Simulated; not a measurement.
# Sn2Bi2Na2, r2SCAN: a self-consistent calculation at fixed positions

Program: an electronic-structure code (development build), plane waves with its own PAW datasets. The cell is a known structure type with other elements put in, then strained and with its atoms displaced. It was generated, and needn't be a real material.

## Input

Lengths are in Å, energies in eV and positions fractional. Keys for the starting density, mixing and convergence are left out.

```yaml
crystal:
  lattice:
    - [2.13481, 3.700448, 0.000504]
    - [-2.137981, 3.702279, -0.003132]
    - [0.010655, -0.004447, 12.532418]
  atoms:
    - { symbol: Sn, position: [0.980434, 0.020146, 0.356764] }
    - { symbol: Sn, position: [0.949731, 0.037593, 0.856458] }
    - { symbol: Bi, position: [0.356746, 0.325746, 0.483442] }
    - { symbol: Bi, position: [0.654207, 0.67186, 0.981593] }
    - { symbol: Na, position: [0.594889, 0.696201, 0.631231] }
    - { symbol: Na, position: [0.385905, 0.318698, 0.134445] }
kpoints:
  mp_grid: { grid: [5, 5, 2], shift: [0.5, 0.0, 0.0] }
magnetization:
  spin_polarized: false
scf:
  occupations: { method: fermi_dirac }
  lower_state_search: "off"
hamiltonian:
  pseudopotentials: { kind: paw }
  xc: r2scan
basis:
  ecutwfc: 500
```

## Result

- Free energy: -39877.4551 eV per cell, -6646.2425 eV per atom (its zero depends on the PAW datasets)
- Energy extrapolated to zero smearing: -39877.4503 eV per cell
- Valence electrons: 76
- k-points at the start of the run: 26
- Spin: not polarised

Electrons near each atom are the smooth valence density's integral over a sphere (radii in Å: Sn 1.40, Bi 1.40, Na 1.40). The spheres may overlap, only waves up to 11 Å⁻¹ are summed, and the values aren't ionic charges.

| Atom | Electrons |
|---|---|
| Sn 1 | 12.20 |
| Sn 2 | 12.21 |
| Bi 3 | 13.01 |
| Bi 4 | 13.01 |
| Na 5 | 8.23 |
| Na 6 | 8.21 |

Long-wave Fourier components of the smooth valence density, as its integral over the cell times exp(-iG·r), in electrons:

| h k l | d, Å | Re | Im |
|---|---|---|---|
| 0 0 1 | 12.532 | -0.17 | 0.07 |
| 0 0 2 | 6.266 | 17.7 | 13.0 |
| 0 0 3 | 4.178 | -0.41 | 0.65 |
| 0 1 0 | 3.702 | 4.52 | -3.23 |
| 1 1 0 | 3.701 | 6.92 | 0.89 |
| 1 0 0 | 3.699 | -4.15 | 3.81 |
| 0 1 -1 | 3.552 | 10.0 | 6.81 |
| 1 1 -1 | 3.550 | -11.8 | -7.21 |
| 1 1 1 | 3.549 | 10.7 | -7.09 |
| 1 0 1 | 3.549 | -8.66 | 9.67 |
| 0 1 1 | 3.549 | -11.2 | 7.39 |
| 1 0 -1 | 3.547 | 10.0 | 10.9 |
| 0 1 -2 | 3.190 | -14.2 | -18.9 |
| 1 1 -2 | 3.188 | -10.3 | -18.8 |

This state isn't known to be the ground state.
